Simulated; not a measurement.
# Ga2Tl2Fe2, PBE: a self-consistent calculation at fixed positions

Program: an electronic-structure code (development build), plane waves with its own PAW datasets. The cell is a known structure type with other elements put in, at an estimated volume. It was generated, and needn't be a real material.

## Input

Lengths are in Å, energies in eV and positions fractional. Keys for the starting density, mixing and convergence are left out.

```yaml
crystal:
  lattice:
    - [4.740916, 0.0, 0.0]
    - [-2.370458, 4.105756, 0.0]
    - [0.0, 0.0, 6.107982]
  atoms:
    - { symbol: Ga, position: [0.3333, 0.6667, 0.75] }
    - { symbol: Ga, position: [0.6666, 0.3333, 0.25] }
    - { symbol: Tl, position: [0.3333, 0.6667, 0.25] }
    - { symbol: Tl, position: [0.6666, 0.3333, 0.75] }
    - { symbol: Fe, position: [0.0, 0.0, 0.0] }
    - { symbol: Fe, position: [0.0, 0.0, 0.5] }
kpoints:
  mp_grid: { grid: [5, 5, 3], shift: [0.0, 0.0, 0.5] }
magnetization:
  spin_polarized: false
scf:
  occupations: { method: fermi_dirac }
  lower_state_search: "off"
hamiltonian:
  pseudopotentials: { kind: paw }
  xc: pbe
basis:
  ecutwfc: 420
```

## Result

- Free energy: -39409.8294 eV per cell, -6568.3049 eV per atom (its zero depends on the PAW datasets)
- Energy extrapolated to zero smearing: -39409.6119 eV per cell
- Valence electrons: 84
- k-points at the start of the run: 18
- Spin: not polarised

Electrons near each atom are the smooth valence density's integral over a sphere (radii in Å: Ga 1.40, Tl 1.40, Fe 1.40). The spheres may overlap, only waves up to 11 Å⁻¹ are summed, and the values aren't ionic charges.

| Atom | Electrons |
|---|---|
| Ga 1 | 11.88 |
| Ga 2 | 11.88 |
| Tl 3 | 11.39 |
| Tl 4 | 11.39 |
| Fe 5 | 15.13 |
| Fe 6 | 15.13 |

Long-wave Fourier components of the smooth valence density, as its integral over the cell times exp(-iG·r), in electrons:

| h k l | d, Å | Re | Im |
|---|---|---|---|
| 0 1 0 | 4.106 | 6.93 | 0.00 |
| 1 0 0 | 4.106 | 6.92 | -0.01 |
| 1 -1 0 | 4.106 | 6.92 | -0.01 |
| 0 1 1 | 3.408 | -3.18 | 0.00 |
| 0 1 -1 | 3.408 | 3.18 | 0.00 |
| 1 0 1 | 3.408 | 3.18 | 0.00 |
| 1 0 -1 | 3.408 | -3.18 | 0.00 |
| 1 -1 1 | 3.408 | -3.18 | 0.00 |
| 1 -1 -1 | 3.408 | 3.18 | 0.00 |
| 0 0 2 | 3.054 | -9.26 | 0.00 |
| 0 1 2 | 2.450 | 33.3 | 0.00 |
| 0 1 -2 | 2.450 | 33.3 | 0.00 |
| 1 0 2 | 2.450 | 33.3 | 0.00 |
| 1 0 -2 | 2.450 | 33.3 | 0.00 |

This state isn't known to be the ground state.
